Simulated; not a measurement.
# Br4Zn8N4, r2SCAN: a self-consistent calculation at fixed positions

Program: an electronic-structure code (development build), plane waves with its own PAW datasets. The cell is a known structure type with other elements put in, at an estimated volume, with no exact symmetry. It was generated, and needn't be a real material.

## Input

Lengths are in Å, energies in eV and positions fractional. Keys for the starting density, mixing and convergence are left out.

```yaml
crystal:
  lattice:
    - [6.18006423, -0.03382109, -0.06190565]
    - [-0.04158368, 7.47242226, -0.16123691]
    - [-0.06063218, -0.12844172, 6.02117422]
  atoms:
    - { symbol: Br, position: [0.450764, 0.391047, 0.387141] }
    - { symbol: Br, position: [0.580322, 0.628794, 0.861097] }
    - { symbol: Br, position: [0.082671, 0.876719, 0.891398] }
    - { symbol: Br, position: [0.91707, 0.091145, 0.370082] }
    - { symbol: Zn, position: [0.624163, 0.691698, 0.353286] }
    - { symbol: Zn, position: [0.354166, 0.33665, 0.832452] }
    - { symbol: Zn, position: [0.865776, 0.166978, 0.856721] }
    - { symbol: Zn, position: [0.143874, 0.815804, 0.358069] }
    - { symbol: Zn, position: [0.504488, 0.945203, 0.652065] }
    - { symbol: Zn, position: [0.517995, 0.020886, 0.176937] }
    - { symbol: Zn, position: [0.011831, 0.446123, 0.167279] }
    - { symbol: Zn, position: [0.968521, 0.548131, 0.689445] }
    - { symbol: "N", position: [0.434223, 0.873211, 0.372472] }
    - { symbol: "N", position: [0.558689, 0.135732, 0.890087] }
    - { symbol: "N", position: [0.044256, 0.379068, 0.883002] }
    - { symbol: "N", position: [0.930465, 0.629641, 0.381129] }
kpoints:
  mp_grid: { grid: [3, 3, 3], shift: [0.5, 0.5, 0.0] }
magnetization:
  spin_polarized: false
scf:
  occupations: { method: fermi_dirac }
  lower_state_search: "off"
hamiltonian:
  pseudopotentials: { kind: paw }
  xc: r2scan
basis:
  ecutwfc: 500
```

## Result

- Free energy: -39322.7372 eV per cell, -2457.6711 eV per atom (its zero depends on the PAW datasets)
- Energy extrapolated to zero smearing: -39322.7372 eV per cell
- Valence electrons: 144
- k-points at the start of the run: 14
- Spin: not polarised

Electrons near each atom are the smooth valence density's integral over a sphere (radii in Å: Br 1.40, Zn 1.40, N 1.02). The spheres may overlap, only waves up to 11 Å⁻¹ are summed, and the values aren't ionic charges.

| Atom | Electrons |
|---|---|
| Br 1 | 6.16 |
| Br 2 | 6.18 |
| Br 3 | 6.15 |
| Br 4 | 6.16 |
| Zn 5 | 11.87 |
| Zn 6 | 11.40 |
| Zn 7 | 11.61 |
| Zn 8 | 11.82 |
| Zn 9 | 11.77 |
| Zn 10 | 11.90 |
| Zn 11 | 11.83 |
| Zn 12 | 11.72 |
| N 13 | 5.31 |
| N 14 | 4.87 |
| N 15 | 5.10 |
| N 16 | 4.93 |

Long-wave Fourier components of the smooth valence density, as its integral over the cell times exp(-iG·r), in electrons:

| h k l | d, Å | Re | Im |
|---|---|---|---|
| 0 1 0 | 7.467 | 0.93 | 4.82 |
| 1 0 0 | 6.179 | -0.96 | 3.00 |
| 0 0 1 | 6.016 | -1.09 | 0.29 |
| 1 -1 0 | 4.788 | -25.1 | 4.86 |
| 0 1 -1 | 4.787 | -20.6 | -22.7 |
| 1 1 0 | 4.733 | -24.7 | -1.65 |
| 0 1 1 | 4.589 | 17.7 | -30.7 |
| 1 0 -1 | 4.355 | 5.93 | -1.76 |
| 1 0 1 | 4.267 | 4.21 | 1.68 |
| 1 1 -1 | 3.800 | 8.09 | 7.47 |
| 1 -1 1 | 3.768 | -5.90 | 11.8 |
| 0 2 0 | 3.733 | 10.5 | 5.20 |
| 1 -1 -1 | 3.725 | 2.96 | 5.47 |
| 1 1 1 | 3.645 | -8.17 | 6.34 |

This state isn't known to be the ground state.
